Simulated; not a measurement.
# InK3F6, a composed functional: a self-consistent calculation at fixed positions

Program: an electronic-structure code (development build), plane waves with its own PAW datasets. The cell is a known structure type with other elements put in, then strained and with its atoms displaced. It was generated, and needn't be a real material.

## Input

Lengths are in Å, energies in eV and positions fractional. Keys for the starting density, mixing and convergence are left out.

```yaml
crystal:
  lattice:
    - [-0.092144, 6.294088, 0.006523]
    - [6.381896, -0.092144, -0.081582]
    - [3.20269, 3.096349, -4.531596]
  atoms:
    - { symbol: In, position: [0.950109, 0.984016, 0.073654] }
    - { symbol: K, position: [0.503778, 0.487631, 0.041524] }
    - { symbol: K, position: [0.726488, 0.188022, 0.568956] }
    - { symbol: K, position: [0.228527, 0.747558, 0.51801] }
    - { symbol: F, position: [0.21004, 0.784542, 0.017002] }
    - { symbol: F, position: [0.866606, 0.780314, 0.918982] }
    - { symbol: F, position: [0.751814, 0.174278, 0.995403] }
    - { symbol: F, position: [0.147801, 0.23807, 0.03341] }
    - { symbol: F, position: [0.175679, 0.203043, 0.594745] }
    - { symbol: F, position: [0.775915, 0.798221, 0.454797] }
kpoints:
  mp_grid: { grid: [4, 4, 4], shift: [0.5, 0.0, 0.0] }
magnetization:
  spin_polarized: false
scf:
  occupations: { method: fermi_dirac }
  lower_state_search: "off"
hamiltonian:
  pseudopotentials: { kind: paw }
  xc:
    exchange: { pbe: { weight: 1.0, kappa: 1.079, mu: 0.2735 } }
    correlation: lda
basis:
  ecutwfc: 420
```

## Result

- Free energy: -15377.1843 eV per cell, -1537.7184 eV per atom (its zero depends on the PAW datasets)
- Energy extrapolated to zero smearing: -15377.1843 eV per cell
- Valence electrons: 82
- k-points at the start of the run: 32
- Spin: not polarised

Electrons near each atom are the smooth valence density's integral over a sphere (radii in Å: In 1.40, K 1.40, F 0.96). The spheres may overlap, only waves up to 11 Å⁻¹ are summed, and the values aren't ionic charges.

| Atom | Electrons |
|---|---|
| In 1 | 12.99 |
| K 2 | 7.91 |
| K 3 | 7.80 |
| K 4 | 7.80 |
| F 5 | 6.73 |
| F 6 | 6.75 |
| F 7 | 6.84 |
| F 8 | 6.83 |
| F 9 | 6.74 |
| F 10 | 6.91 |

Long-wave Fourier components of the smooth valence density, as the integral over the cell of the density times exp(-iG·r), in electrons:

| h k l | d, Å | Re | Im |
|---|---|---|---|
| 0 1 1 | 5.265 | 6.36 | -2.20 |
| 1 0 0 | 5.158 | 16.8 | 3.60 |
| 1 0 1 | 5.151 | 7.85 | 1.34 |
| 0 1 0 | 5.139 | 15.7 | 1.44 |
| 1 -1 0 | 4.546 | 15.4 | 4.41 |
| 0 0 1 | 4.493 | 15.9 | 0.69 |
| 1 1 1 | 4.416 | 16.2 | -0.79 |
| 1 -1 -1 | 3.227 | 9.27 | 3.57 |
| 0 2 1 | 3.189 | 14.9 | -5.31 |
| 1 1 2 | 3.176 | 10.4 | -6.97 |
| 1 -1 1 | 3.165 | 12.2 | -4.80 |
| 2 0 1 | 3.146 | 17.3 | -1.18 |
| 1 1 0 | 3.123 | 15.8 | 9.09 |
| 1 -2 -1 | 2.760 | -11.0 | 5.41 |

This state isn't known to be the ground state.
